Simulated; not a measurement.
# RhY2In8, PBE: a self-consistent calculation at fixed positions

Program: an electronic-structure code (development build), plane waves with its own PAW datasets. The cell is a known structure type with other elements put in, then strained and with its atoms displaced. It was generated, and needn't be a real material.

## Input

Lengths are in Å, energies in eV and positions fractional. Keys for the starting density, mixing and convergence are left out.

```yaml
crystal:
  lattice:
    - [4.593606, -0.026131, 0.051604]
    - [-0.026131, 4.55365, -0.141412]
    - [0.13559, -0.37156, 11.803572]
  atoms:
    - { symbol: Rh, position: [0.9322, 0.970605, 0.971393] }
    - { symbol: "Y", position: [0.97902, 0.022182, 0.296978] }
    - { symbol: "Y", position: [0.033192, 0.999634, 0.703692] }
    - { symbol: In, position: [0.485306, 0.013578, 0.473726] }
    - { symbol: In, position: [0.993604, 0.498727, 0.482749] }
    - { symbol: In, position: [0.414814, 0.010622, 0.141621] }
    - { symbol: In, position: [0.022083, 0.5258, 0.11398] }
    - { symbol: In, position: [0.510306, 0.966228, 0.875368] }
    - { symbol: In, position: [0.058656, 0.474194, 0.894563] }
    - { symbol: In, position: [0.533475, 0.466642, 0.306165] }
    - { symbol: In, position: [0.468904, 0.485322, 0.703731] }
kpoints:
  mp_grid: { grid: [4, 4, 2], shift: [0.0, 0.5, 0.5] }
magnetization:
  spin_polarized: false
scf:
  occupations: { method: fermi_dirac }
  lower_state_search: "off"
hamiltonian:
  pseudopotentials: { kind: paw }
  xc: pbe
basis:
  ecutwfc: 420
```

## Result

- Free energy: -58883.5594 eV per cell, -5353.0509 eV per atom (its zero depends on the PAW datasets)
- Energy extrapolated to zero smearing: -58883.4796 eV per cell
- Valence electrons: 143
- k-points at the start of the run: 16
- Spin: not polarised

Electrons near each atom are the smooth valence density's integral over a sphere (radii in Å: Rh 1.40, Y 1.40, In 1.40). The spheres may overlap, only waves up to 11 Å⁻¹ are summed, and the values aren't ionic charges.

| Atom | Electrons |
|---|---|
| Rh 1 | 16.63 |
| Y 2 | 9.13 |
| Y 3 | 8.94 |
| In 4 | 11.51 |
| In 5 | 11.50 |
| In 6 | 11.64 |
| In 7 | 11.65 |
| In 8 | 11.85 |
| In 9 | 11.82 |
| In 10 | 11.62 |
| In 11 | 11.55 |

Long-wave Fourier components of the smooth valence density, as its integral over the cell times exp(-iG·r), in electrons:

| h k l | d, Å | Re | Im |
|---|---|---|---|
| 0 0 1 | 11.784 | 13.6 | -1.59 |
| 0 0 2 | 5.892 | 4.99 | 12.4 |
| 1 0 0 | 4.593 | 8.87 | -4.62 |
| 0 1 0 | 4.547 | 9.11 | -1.00 |
| 0 1 -1 | 4.334 | 15.7 | 4.51 |
| 1 0 1 | 4.311 | 18.1 | 0.91 |
| 1 0 -1 | 4.247 | 14.1 | -1.67 |
| 0 1 1 | 4.156 | 10.4 | 6.57 |
| 0 0 3 | 3.928 | -3.61 | 0.92 |
| 0 1 -2 | 3.713 | 8.21 | -0.60 |
| 1 0 2 | 3.662 | 10.8 | 5.23 |
| 1 0 -2 | 3.584 | 26.7 | 4.50 |
| 0 1 2 | 3.496 | 10.2 | 8.71 |
| 1 -1 0 | 3.248 | -7.91 | 0.46 |

This state isn't known to be the ground state.
